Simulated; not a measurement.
# OC2AsH5, a composed functional: a self-consistent calculation at fixed positions

Program: an electronic-structure code (development build), plane waves with its own PAW datasets. The system is an isolated atom, molecule or cluster in a periodic box.

## Input

Lengths are in Å, energies in eV and positions fractional. Keys for the starting density, mixing and convergence are left out.

```yaml
crystal:
  lattice:
    - [15.445964, 0.0, 0.0]
    - [0.0, 13.273679, 0.0]
    - [0.0, 0.0, 15.761761]
  atoms:
    - { symbol: O, position: [0.376380084, 0.448364309, 0.611370158] }
    - { symbol: C, position: [0.463491686, 0.458521229, 0.572046136] }
    - { symbol: As, position: [0.482205535, 0.505125097, 0.47611094] }
    - { symbol: C, position: [0.593152583, 0.520835999, 0.427007125] }
    - { symbol: H, position: [0.366161878, 0.518461629, 0.641174406] }
    - { symbol: H, position: [0.515561342, 0.426085591, 0.60595396] }
    - { symbol: H, position: [0.620528965, 0.442007785, 0.441755465] }
    - { symbol: H, position: [0.633838122, 0.573914409, 0.464593351] }
    - { symbol: H, position: [0.581915489, 0.519957611, 0.358825594] }
kpoints:
  mp_grid: { grid: [1, 1, 1], shift: [0.0, 0.0, 0.0] }
magnetization:
  spin_polarized: false
scf:
  occupations: { method: fermi_dirac }
  lower_state_search: "off"
hamiltonian:
  pseudopotentials: { kind: paw }
  xc: { exchange: b88, correlation: lyp }
basis:
  ecutwfc: 420
```

## Result

- Free energy: -6015.9242 eV per cell, -668.4360 eV per atom (its zero depends on the PAW datasets)
- Energy extrapolated to zero smearing: -6015.9242 eV per cell
- Valence electrons: 34
- k-points at the start of the run: 1
- Spin: not polarised

Electrons near each atom are the smooth valence density's integral over a sphere (radii in Å: O 0.95, C 1.06, As 1.40, H 0.66). The spheres may overlap, only waves up to 11 Å⁻¹ are summed, and the values aren't ionic charges.

| Atom | Electrons |
|---|---|
| O 1 | 5.77 |
| C 2 | 4.48 |
| As 3 | 14.85 |
| C 4 | 4.41 |
| H 5 | 0.85 |
| H 6 | 0.92 |
| H 7 | 0.81 |
| H 8 | 0.83 |
| H 9 | 0.87 |

Long-wave Fourier components of the smooth valence density, as its integral over the cell times exp(-iG·r), in electrons:

| h k l | d, Å | Re | Im |
|---|---|---|---|
| 0 0 1 | 15.762 | -30.1 | 1.60 |
| 1 0 0 | 15.446 | -29.8 | -3.45 |
| 0 1 0 | 13.274 | -32.4 | -2.10 |
| 1 0 1 | 11.032 | 31.5 | 1.75 |
| 1 0 -1 | 11.032 | 21.7 | 3.34 |
| 0 1 1 | 10.153 | 31.0 | 0.21 |
| 0 1 -1 | 10.153 | 26.4 | 2.86 |
| 1 1 0 | 10.067 | 26.6 | 4.90 |
| 1 -1 0 | 10.067 | 30.3 | 1.61 |
| 1 1 1 | 8.484 | -30.4 | -3.83 |
| 1 1 -1 | 8.484 | -17.5 | -3.42 |
| 1 -1 1 | 8.484 | -29.7 | 0.14 |
| 1 -1 -1 | 8.484 | -24.1 | -2.56 |
| 0 0 2 | 7.881 | 20.3 | -1.27 |

This state isn't known to be the ground state.
